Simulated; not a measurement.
# Rh3Sc, a composed functional: a self-consistent calculation at fixed positions

Program: an electronic-structure code (development build), plane waves with its own PAW datasets. The cell matches entry 1538063 of the Crystallography Open Database, at 1.050 times its volume per atom.

## Input

Lengths are in Å, energies in eV and positions fractional. Keys for the starting density, mixing and convergence are left out.

```yaml
crystal:
  lattice:
    - [3.96135411, 0.0, 0.0]
    - [0.0, 3.96135411, 0.0]
    - [0.0, 0.0, 3.96135411]
  atoms:
    - { symbol: Rh, position: [0.0, 0.5, 0.5] }
    - { symbol: Rh, position: [0.5, 0.0, 0.5] }
    - { symbol: Rh, position: [0.5, 0.5, 0.0] }
    - { symbol: Sc, position: [0.0, 0.0, 0.0] }
kpoints:
  mp_grid: { grid: [5, 5, 5], shift: [0.0, 0.0, 0.0] }
magnetization:
  spin_polarized: false
scf:
  occupations: { method: gaussian, width: 0.0284 }
  lower_state_search: "off"
hamiltonian:
  pseudopotentials: { kind: paw }
  xc: { exchange: b88, correlation: lda }
basis:
  ecutwfc: 420
```

## Result

- Free energy: -21576.4416 eV per cell, -5394.1104 eV per atom (its zero depends on the PAW datasets)
- Energy extrapolated to zero smearing: -21576.4399 eV per cell
- Valence electrons: 62
- k-points at the start of the run: 10
- Spin: not polarised

Electrons near each atom are the smooth valence density's integral over a sphere (radii in Å: Rh 1.40, Sc 1.40). The spheres may overlap, only waves up to 11 Å⁻¹ are summed, and the values aren't ionic charges.

| Atom | Electrons |
|---|---|
| Rh 1 | 16.33 |
| Rh 2 | 16.33 |
| Rh 3 | 16.33 |
| Sc 4 | 9.79 |

Long-wave Fourier components of the smooth valence density, as its integral over the cell times exp(-iG·r), in electrons:

| h k l | d, Å | Re | Im |
|---|---|---|---|
| 0 0 1 | 3.961 | -5.17 | 0.00 |
| 0 1 0 | 3.961 | -5.17 | 0.00 |
| 1 0 0 | 3.961 | -5.17 | 0.00 |
| 0 1 1 | 2.801 | -4.15 | 0.00 |
| 0 1 -1 | 2.801 | -4.15 | 0.00 |
| 1 0 1 | 2.801 | -4.15 | 0.00 |
| 1 0 -1 | 2.801 | -4.15 | 0.00 |
| 1 1 0 | 2.801 | -4.15 | 0.00 |
| 1 -1 0 | 2.801 | -4.15 | 0.00 |
| 1 1 1 | 2.287 | 29.1 | 0.00 |
| 1 1 -1 | 2.287 | 29.1 | 0.00 |
| 1 -1 1 | 2.287 | 29.1 | 0.00 |
| 1 -1 -1 | 2.287 | 29.1 | 0.00 |
| 0 0 2 | 1.981 | 23.8 | 0.00 |

This state isn't known to be the ground state.
